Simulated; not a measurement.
# AuF2Cl, PBE: a self-consistent calculation at fixed positions

Program: an electronic-structure code (development build), plane waves with its own PAW datasets. The system is an isolated atom, molecule or cluster in a periodic box.

## Input

Lengths are in Å, energies in eV and positions fractional. Keys for the starting density, mixing and convergence are left out.

```yaml
crystal:
  lattice:
    - [13.120318, 0.0, 0.0]
    - [0.0, 13.120318, 0.0]
    - [0.0, 0.0, 13.120318]
  atoms:
    - { symbol: Au, position: [0.5, 0.5, 0.5] }
    - { symbol: F, position: [0.638300563, 0.5, 0.556816196] }
    - { symbol: F, position: [0.430849719, 0.619771801, 0.556816196] }
    - { symbol: Cl, position: [0.421143647, 0.363416791, 0.564791031] }
kpoints:
  mp_grid: { grid: [1, 1, 1], shift: [0.0, 0.0, 0.0] }
magnetization:
  spin_polarized: false
scf:
  occupations: { method: fermi_dirac }
  lower_state_search: "off"
hamiltonian:
  pseudopotentials: { kind: paw }
  xc: pbe
basis:
  ecutwfc: 420
```

## Result

- Free energy: -15840.2775 eV per cell, -3960.0694 eV per atom (its zero depends on the PAW datasets)
- Energy extrapolated to zero smearing: -15840.1383 eV per cell
- Valence electrons: 40
- k-points at the start of the run: 1
- Spin: not polarised

Electrons near each atom are the smooth valence density's integral over a sphere (radii in Å: Au 1.40, F 0.96, Cl 1.28). The spheres may overlap, only waves up to 11 Å⁻¹ are summed, and the values aren't ionic charges.

| Atom | Electrons |
|---|---|
| Au 1 | 17.86 |
| F 2 | 6.59 |
| F 3 | 6.59 |
| Cl 4 | 6.14 |

Long-wave Fourier components of the smooth valence density, as its integral over the cell times exp(-iG·r), in electrons:

| h k l | d, Å | Re | Im |
|---|---|---|---|
| 0 0 1 | 13.120 | -37.5 | 7.68 |
| 0 1 0 | 13.120 | -34.7 | -0.30 |
| 1 0 0 | 13.120 | -35.0 | -0.80 |
| 0 1 1 | 9.277 | 33.0 | -5.87 |
| 0 1 -1 | 9.277 | 32.5 | 6.04 |
| 1 0 1 | 9.277 | 33.3 | -5.47 |
| 1 0 -1 | 9.277 | 32.6 | 6.71 |
| 1 1 0 | 9.277 | 30.1 | -1.10 |
| 1 -1 0 | 9.277 | 30.7 | -1.18 |
| 1 1 1 | 7.575 | -28.4 | 5.68 |
| 1 1 -1 | 7.575 | -28.8 | -3.16 |
| 1 -1 1 | 7.575 | -28.5 | 5.79 |
| 1 -1 -1 | 7.575 | -29.5 | -3.79 |
| 0 0 2 | 6.560 | 31.0 | -13.3 |

This state isn't known to be the ground state.
